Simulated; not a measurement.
# Ru4Se8, a composed functional: a self-consistent calculation at fixed positions

Program: an electronic-structure code (development build), plane waves with its own PAW datasets. The cell is a known structure type with other elements put in, at an estimated volume. It was generated, and needn't be a real material.

## Input

Lengths are in Å, energies in eV and positions fractional. Keys for the starting density, mixing and convergence are left out.

```yaml
crystal:
  lattice:
    - [5.880199, 0.0, 0.0]
    - [0.0, 5.880199, 0.0]
    - [0.0, 0.0, 5.880199]
  atoms:
    - { symbol: Ru, position: [0.0, 0.0, 0.0] }
    - { symbol: Ru, position: [0.5, 0.0, 0.5] }
    - { symbol: Ru, position: [0.5, 0.5, 0.0] }
    - { symbol: Ru, position: [0.0, 0.5, 0.5] }
    - { symbol: Se, position: [0.625, 0.625, 0.625] }
    - { symbol: Se, position: [0.875, 0.375, 0.125] }
    - { symbol: Se, position: [0.125, 0.875, 0.375] }
    - { symbol: Se, position: [0.375, 0.125, 0.875] }
    - { symbol: Se, position: [0.375, 0.375, 0.375] }
    - { symbol: Se, position: [0.125, 0.625, 0.875] }
    - { symbol: Se, position: [0.875, 0.125, 0.625] }
    - { symbol: Se, position: [0.625, 0.875, 0.125] }
kpoints:
  mp_grid: { grid: [3, 3, 3], shift: [0.0, 0.0, 0.0] }
magnetization:
  spin_polarized: false
scf:
  occupations: { method: fermi_dirac, width: 0.0103 }
  lower_state_search: "off"
hamiltonian:
  pseudopotentials: { kind: paw }
  xc: { exchange: { rpbe: 0.25, pbe: 0.75 }, correlation: pbe }
basis:
  ecutwfc: 420
```

## Result

- Free energy: -67291.0786 eV per cell, -5607.5899 eV per atom (its zero depends on the PAW datasets)
- Energy extrapolated to zero smearing: -67291.0776 eV per cell
- Valence electrons: 192
- k-points at the start of the run: 4
- Spin: not polarised

Electrons near each atom are the smooth valence density's integral over a sphere (radii in Å: Ru 1.40, Se 1.40). The spheres may overlap, only waves up to 11 Å⁻¹ are summed, and the values aren't ionic charges.

| Atom | Electrons |
|---|---|
| Ru 1 | 15.51 |
| Ru 2 | 15.51 |
| Ru 3 | 15.51 |
| Ru 4 | 15.51 |
| Se 5 | 15.29 |
| Se 6 | 15.29 |
| Se 7 | 15.29 |
| Se 8 | 15.29 |
| Se 9 | 15.29 |
| Se 10 | 15.29 |
| Se 11 | 15.29 |
| Se 12 | 15.29 |

Long-wave Fourier components of the smooth valence density, as its integral over the cell times exp(-iG·r), in electrons:

| h k l | d, Å | Re | Im |
|---|---|---|---|
| 1 1 1 | 3.395 | 9.97 | 0.00 |
| 1 1 -1 | 3.395 | 9.97 | 0.00 |
| 1 -1 1 | 3.395 | 9.97 | 0.00 |
| 1 -1 -1 | 3.395 | 9.97 | 0.00 |
| 0 0 2 | 2.940 | 38.1 | 0.00 |
| 0 2 0 | 2.940 | 38.1 | 0.00 |
| 2 0 0 | 2.940 | 38.1 | 0.00 |
| 0 2 1 | 2.630 | 55.8 | 0.00 |
| 0 2 -1 | 2.630 | -55.8 | 0.00 |
| 1 0 2 | 2.630 | 55.8 | 0.00 |
| 1 0 -2 | 2.630 | -55.8 | 0.00 |
| 2 1 0 | 2.630 | 55.8 | 0.00 |
| 2 -1 0 | 2.630 | -55.8 | 0.00 |
| 1 1 2 | 2.401 | -36.9 | 0.00 |

This state isn't known to be the ground state.
